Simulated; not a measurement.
# MgAlF5, a composed functional: a self-consistent calculation at fixed positions

Program: an electronic-structure code (development build), plane waves with its own PAW datasets. The cell is a known structure type with other elements put in, at an estimated volume, with no exact symmetry. It was generated, and needn't be a real material.

## Input

Lengths are in Å, energies in eV and positions fractional. Keys for the starting density, mixing and convergence are left out.

```yaml
crystal:
  lattice:
    - [-0.01271322, -0.03773604, 3.53765925]
    - [3.4899326, -3.04611641, 1.78839767]
    - [3.51693925, 3.06308314, -1.81447632]
  atoms:
    - { symbol: Mg, position: [0.033219, 0.990065, 0.026763] }
    - { symbol: Al, position: [0.980183, 0.498714, 0.49903] }
    - { symbol: F, position: [0.97593, 0.757502, 0.734026] }
    - { symbol: F, position: [0.990884, 0.265834, 0.253419] }
    - { symbol: F, position: [0.520125, 0.485453, 0.526652] }
    - { symbol: F, position: [0.727352, 0.790363, 0.201107] }
    - { symbol: F, position: [0.28074, 0.232649, 0.815839] }
kpoints:
  mp_grid: { grid: [6, 4, 4], shift: [0.5, 0.0, 0.0] }
magnetization:
  spin_polarized: false
scf:
  occupations: { method: fermi_dirac, width: 0.0586 }
  lower_state_search: "off"
hamiltonian:
  pseudopotentials: { kind: paw }
  xc:
    exchange: { pbe: { weight: 1.0, kappa: 0.866, mu: 0.1193 } }
    correlation: lda
basis:
  ecutwfc: 420
```

## Result

- Free energy: -6506.9893 eV per cell, -929.5699 eV per atom (its zero depends on the PAW datasets)
- Energy extrapolated to zero smearing: -6506.9893 eV per cell
- Valence electrons: 48
- k-points at the start of the run: 48
- Spin: not polarised

Electrons near each atom are the smooth valence density's integral over a sphere (radii in Å: Mg 1.40, Al 1.40, F 0.96). The spheres may overlap, only waves up to 11 Å⁻¹ are summed, and the values aren't ionic charges.

| Atom | Electrons |
|---|---|
| Mg 1 | 9.97 |
| Al 2 | 5.76 |
| F 3 | 6.85 |
| F 4 | 6.88 |
| F 5 | 6.87 |
| F 6 | 6.82 |
| F 7 | 6.81 |

Long-wave Fourier components of the smooth valence density, as its integral over the cell times exp(-iG·r), in electrons:

| h k l | d, Å | Re | Im |
|---|---|---|---|
| 0 0 1 | 4.599 | 4.25 | -0.50 |
| 0 1 0 | 4.577 | 2.52 | -0.26 |
| 0 1 1 | 3.503 | 13.6 | -2.29 |
| 1 0 -1 | 3.167 | 1.02 | -0.46 |
| 1 1 0 | 3.148 | 0.13 | -0.24 |
| 1 1 -1 | 3.085 | 9.16 | -0.42 |
| 0 1 -1 | 3.035 | 14.3 | 1.97 |
| 1 0 0 | 3.028 | 11.1 | 0.49 |
| 1 0 -2 | 2.325 | -12.4 | -0.77 |
| 1 2 0 | 2.305 | -9.31 | -0.07 |
| 0 0 2 | 2.299 | -5.73 | -3.57 |
| 1 -1 -1 | 2.295 | -7.37 | -1.65 |
| 0 2 0 | 2.289 | -6.82 | 4.20 |
| 1 1 1 | 2.287 | -10.7 | -1.18 |

This state isn't known to be the ground state.
